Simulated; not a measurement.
# O2Nd2Se, PBE: a self-consistent calculation at fixed positions

Program: an electronic-structure code (development build), plane waves with its own PAW datasets. The cell is a known structure type with other elements put in, then strained and with its atoms displaced. It was generated, and needn't be a real material.

## Input

Lengths are in Å, energies in eV and positions fractional. Keys for the starting density, mixing and convergence are left out.

```yaml
crystal:
  lattice:
    - [3.929807, -0.001373, 0.001661]
    - [-1.966092, 3.393138, -0.000427]
    - [0.002951, 0.000827, 6.957709]
  atoms:
    - { symbol: O, position: [0.333014, 0.659191, 0.613246] }
    - { symbol: O, position: [0.673743, 0.325484, 0.377025] }
    - { symbol: Nd, position: [0.348847, 0.661603, 0.294482] }
    - { symbol: Nd, position: [0.662004, 0.335339, 0.7038] }
    - { symbol: Se, position: [0.008261, 0.002427, 0.000561] }
kpoints:
  mp_grid: { grid: [5, 5, 3], shift: [0.0, 0.5, 0.0] }
magnetization:
  spin_polarized: false
scf:
  occupations: { method: fermi_dirac }
  lower_state_search: "off"
hamiltonian:
  pseudopotentials: { kind: paw }
  xc: pbe
basis:
  ecutwfc: 420
```

## Result

- Free energy: -21272.6924 eV per cell, -4254.5385 eV per atom (its zero depends on the PAW datasets)
- Energy extrapolated to zero smearing: -21272.1650 eV per cell
- Valence electrons: 56
- k-points at the start of the run: 38
- Spin: not polarised

Electrons near each atom are the smooth valence density's integral over a sphere (radii in Å: O 0.95, Nd 1.40, Se 1.40). The spheres may overlap, only waves up to 11 Å⁻¹ are summed, and the values aren't ionic charges.

| Atom | Electrons |
|---|---|
| O 1 | 5.70 |
| O 2 | 5.70 |
| Nd 3 | 11.67 |
| Nd 4 | 11.63 |
| Se 5 | 15.11 |

Long-wave Fourier components of the smooth valence density, as its integral over the cell times exp(-iG·r), in electrons:

| h k l | d, Å | Re | Im |
|---|---|---|---|
| 0 0 1 | 6.958 | -0.23 | -0.35 |
| 0 0 2 | 3.479 | -0.22 | -0.17 |
| 1 -1 0 | 3.402 | 0.28 | 0.20 |
| 1 0 0 | 3.400 | -1.31 | -0.23 |
| 0 1 0 | 3.393 | -0.95 | -0.49 |
| 1 -1 1 | 3.057 | 22.6 | -0.88 |
| 1 0 1 | 3.055 | 11.1 | -0.29 |
| 1 -1 -1 | 3.055 | 9.80 | -0.76 |
| 1 0 -1 | 3.053 | 21.7 | -0.93 |
| 0 1 1 | 3.050 | 22.0 | -0.17 |
| 0 1 -1 | 3.049 | 10.8 | -0.01 |
| 1 -1 2 | 2.433 | 14.2 | -0.41 |
| 1 0 2 | 2.432 | 11.1 | -1.03 |
| 1 -1 -2 | 2.431 | 10.6 | 0.18 |

This state isn't known to be the ground state.
